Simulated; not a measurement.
# Co4Ga4Er4, PBE: a self-consistent calculation at fixed positions

Program: an electronic-structure code (development build), plane waves with its own PAW datasets. The cell is strained, with displaced atoms. It was generated, and needn't be a real material.

## Input

Lengths are in Å, energies in eV and positions fractional. Keys for the starting density, mixing and convergence are left out.

```yaml
crystal:
  lattice:
    - [7.088076, 0.001144, -0.014457]
    - [0.000714, 4.422485, -0.005877]
    - [-0.014472, -0.00943, 7.090876]
  atoms:
    - { symbol: Co, position: [0.795416, 0.184087, 0.639683] }
    - { symbol: Co, position: [0.731416, 0.77459, 0.067138] }
    - { symbol: Co, position: [0.287163, 0.279159, 0.844373] }
    - { symbol: Co, position: [0.193145, 0.766803, 0.397984] }
    - { symbol: Ga, position: [0.148819, 0.262572, 0.564925] }
    - { symbol: Ga, position: [0.314043, 0.705461, 0.103835] }
    - { symbol: Ga, position: [0.691718, 0.274492, 0.906997] }
    - { symbol: Ga, position: [0.8424, 0.69049, 0.43419] }
    - { symbol: Er, position: [0.025698, 0.275294, 0.181887] }
    - { symbol: Er, position: [0.495541, 0.65462, 0.688158] }
    - { symbol: Er, position: [0.48581, 0.244688, 0.353367] }
    - { symbol: Er, position: [0.969801, 0.721631, 0.770016] }
kpoints:
  mp_grid: { grid: [3, 4, 3], shift: [0.0, 0.5, 0.0] }
magnetization:
  spin_polarized: false
scf:
  occupations: { method: fermi_dirac, width: 0.0317 }
  lower_state_search: "off"
hamiltonian:
  pseudopotentials: { kind: paw }
  xc: pbe
basis:
  ecutwfc: 420
```

## Result

- Free energy: -83980.8676 eV per cell, -6998.4056 eV per atom (its zero depends on the PAW datasets)
- Energy extrapolated to zero smearing: -83980.6533 eV per cell
- Valence electrons: 208
- k-points at the start of the run: 18
- Spin: not polarised

Electrons near each atom are the smooth valence density's integral over a sphere (radii in Å: Co 1.39, Ga 1.40, Er 1.40). The spheres may overlap, only waves up to 11 Å⁻¹ are summed, and the values aren't ionic charges.

| Atom | Electrons |
|---|---|
| Co 1 | 17.01 |
| Co 2 | 16.47 |
| Co 3 | 16.64 |
| Co 4 | 16.82 |
| Ga 5 | 12.47 |
| Ga 6 | 12.12 |
| Ga 7 | 12.53 |
| Ga 8 | 12.21 |
| Er 9 | 20.07 |
| Er 10 | 20.22 |
| Er 11 | 20.04 |
| Er 12 | 20.27 |

Long-wave Fourier components of the smooth valence density, as its integral over the cell times exp(-iG·r), in electrons:

| h k l | d, Å | Re | Im |
|---|---|---|---|
| 0 0 1 | 7.091 | -10.9 | 13.1 |
| 1 0 0 | 7.088 | 8.77 | -0.56 |
| 1 0 -1 | 5.023 | 11.9 | 10.7 |
| 1 0 1 | 5.003 | -14.2 | 5.76 |
| 0 1 0 | 4.423 | -17.9 | -2.88 |
| 0 1 -1 | 3.757 | 0.33 | 9.24 |
| 1 1 0 | 3.753 | -1.40 | 11.9 |
| 1 -1 0 | 3.752 | 11.2 | 2.93 |
| 0 1 1 | 3.748 | -4.13 | -5.10 |
| 0 0 2 | 3.545 | -16.7 | -2.18 |
| 2 0 0 | 3.544 | -6.61 | 6.15 |
| 1 1 -1 | 3.323 | -4.61 | -12.1 |
| 1 -1 1 | 3.316 | 4.42 | 26.2 |
| 1 -1 -1 | 3.316 | 9.21 | 0.46 |

This state isn't known to be the ground state.
